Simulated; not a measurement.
# Li4In4S8, a composed functional: a self-consistent calculation at fixed positions

Program: an electronic-structure code (development build), plane waves with its own PAW datasets. The cell is a slab in vacuum. It was generated, and needn't be a real material.

## Input

Lengths are in Å, energies in eV and positions fractional. Keys for the starting density, mixing and convergence are left out.

```yaml
crystal:
  lattice:
    - [7.017019, 0.0, 0.0]
    - [-0.070148, -6.451541, 0.0]
    - [0.0, 0.0, 18.396976]
  atoms:
    - { symbol: Li, position: [0.079774, 0.570689, 0.055049] }
    - { symbol: Li, position: [0.57635, 0.601662, 0.388273] }
    - { symbol: Li, position: [0.897149, 0.097869, 0.159904] }
    - { symbol: Li, position: [0.3873, 0.083925, 0.289215] }
    - { symbol: In, position: [0.422094, 0.072137, 0.062511] }
    - { symbol: In, position: [0.91288, 0.069481, 0.396557] }
    - { symbol: In, position: [0.563931, 0.586096, 0.162639] }
    - { symbol: In, position: [0.065446, 0.574177, 0.279075] }
    - { symbol: S, position: [0.559465, 0.201787, 0.387545] }
    - { symbol: S, position: [0.083677, 0.182355, 0.054502] }
    - { symbol: S, position: [0.401209, 0.685677, 0.284084] }
    - { symbol: S, position: [0.906113, 0.693127, 0.168905] }
    - { symbol: S, position: [0.41671, 0.661533, 0.0541] }
    - { symbol: S, position: [0.882476, 0.695447, 0.386765] }
    - { symbol: S, position: [0.585598, 0.188259, 0.172605] }
    - { symbol: S, position: [0.043868, 0.202189, 0.270138] }
kpoints:
  mp_grid: { grid: [3, 3, 1], shift: [0.0, 0.0, 0.0] }
magnetization:
  spin_polarized: false
scf:
  occupations: { method: methfessel_paxton, width: 0.0482 }
  lower_state_search: "off"
hamiltonian:
  pseudopotentials: { kind: paw }
  xc: { exchange: { rpbe: 0.25, pbe: 0.75 }, correlation: lda }
basis:
  ecutwfc: 420
```

## Result

- Free energy: -30823.6456 eV per cell, -1926.4778 eV per atom (its zero depends on the PAW datasets)
- Energy extrapolated to zero smearing: -30823.6456 eV per cell
- Valence electrons: 112
- k-points at the start of the run: 5
- Spin: not polarised

Electrons near each atom are the smooth valence density's integral over a sphere (radii in Å: Li 1.40, In 1.40, S 1.32). The spheres may overlap, only waves up to 11 Å⁻¹ are summed, and the values aren't ionic charges.

| Atom | Electrons |
|---|---|
| Li 1 | 2.58 |
| Li 2 | 2.82 |
| Li 3 | 2.93 |
| Li 4 | 2.73 |
| In 5 | 11.37 |
| In 6 | 11.32 |
| In 7 | 11.53 |
| In 8 | 11.57 |
| S 9 | 5.21 |
| S 10 | 5.26 |
| S 11 | 5.38 |
| S 12 | 5.41 |
| S 13 | 5.37 |
| S 14 | 5.38 |
| S 15 | 5.37 |
| S 16 | 5.37 |

Long-wave Fourier components of the smooth valence density, as its integral over the cell times exp(-iG·r), in electrons:

| h k l | d, Å | Re | Im |
|---|---|---|---|
| 0 0 1 | 18.397 | 13.1 | -77.8 |
| 0 0 2 | 9.198 | -12.2 | -5.19 |
| 1 0 0 | 7.017 | -0.69 | 1.62 |
| 1 0 1 | 6.556 | -14.1 | -15.3 |
| 1 0 -1 | 6.556 | -20.5 | -10.4 |
| 0 1 0 | 6.452 | -0.56 | 0.33 |
| 0 0 3 | 6.132 | 10.2 | -22.2 |
| 0 1 1 | 6.088 | 1.44 | 6.93 |
| 0 1 -1 | 6.088 | -5.51 | -6.48 |
| 1 0 2 | 5.579 | -13.4 | 18.0 |
| 1 0 -2 | 5.579 | -1.96 | -22.0 |
| 0 1 2 | 5.282 | 19.2 | -2.93 |
| 0 1 -2 | 5.282 | 15.0 | -13.9 |
| 1 -1 0 | 4.775 | 1.22 | 2.09 |

This state isn't known to be the ground state.
